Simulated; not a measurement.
# HgSbS2, LDA: a self-consistent calculation at fixed positions

Program: an electronic-structure code (development build), plane waves with its own PAW datasets. The cell is a known structure type with other elements put in, at an estimated volume. It was generated, and needn't be a real material.

## Input

Lengths are in Å, energies in eV and positions fractional. Keys for the starting density, mixing and convergence are left out.

```yaml
crystal:
  lattice:
    - [1.852499, 3.20862, 0.0]
    - [-1.852499, 3.20862, 0.0]
    - [0.0, 0.0, 6.922095]
  atoms:
    - { symbol: Hg, position: [0.0, 0.0, 0.0] }
    - { symbol: Sb, position: [0.0, 0.0, 0.5] }
    - { symbol: S, position: [0.3333, 0.3334, 0.245] }
    - { symbol: S, position: [0.6667, 0.6666, 0.755] }
kpoints:
  mp_grid: { grid: [6, 6, 3], shift: [0.0, 0.0, 0.0] }
magnetization:
  spin_polarized: false
scf:
  occupations: { method: fermi_dirac }
  lower_state_search: "off"
hamiltonian:
  pseudopotentials: { kind: paw }
  xc: lda
basis:
  ecutwfc: 420
```

## Result

- Free energy: -21597.4541 eV per cell, -5399.3635 eV per atom (its zero depends on the PAW datasets)
- Energy extrapolated to zero smearing: -21597.4242 eV per cell
- Valence electrons: 47
- k-points at the start of the run: 34
- Spin: not polarised

Electrons near each atom are the smooth valence density's integral over a sphere (radii in Å: Hg 1.40, Sb 1.40, S 1.32). The spheres may overlap, only waves up to 11 Å⁻¹ are summed, and the values aren't ionic charges.

| Atom | Electrons |
|---|---|
| Hg 1 | 18.62 |
| Sb 2 | 12.97 |
| S 3 | 5.26 |
| S 4 | 5.26 |

Long-wave Fourier components of the smooth valence density, as its integral over the cell times exp(-iG·r), in electrons:

| h k l | d, Å | Re | Im |
|---|---|---|---|
| 0 0 1 | 6.922 | 5.21 | 0.00 |
| 0 0 2 | 3.461 | 17.2 | 0.00 |
| 0 1 0 | 3.209 | 19.6 | 0.00 |
| 1 1 0 | 3.209 | 19.6 | 0.00 |
| 1 0 0 | 3.209 | 19.6 | 0.00 |
| 0 1 1 | 2.911 | -0.74 | 0.00 |
| 0 1 -1 | 2.911 | 7.77 | 0.00 |
| 1 0 1 | 2.911 | -0.74 | 0.00 |
| 1 0 -1 | 2.911 | 7.78 | 0.00 |
| 1 1 1 | 2.911 | 7.78 | 0.00 |
| 1 1 -1 | 2.911 | -0.74 | 0.00 |
| 0 1 2 | 2.353 | 18.2 | 0.00 |
| 0 1 -2 | 2.353 | 18.4 | 0.00 |
| 1 0 2 | 2.353 | 18.2 | 0.00 |

This state isn't known to be the ground state.
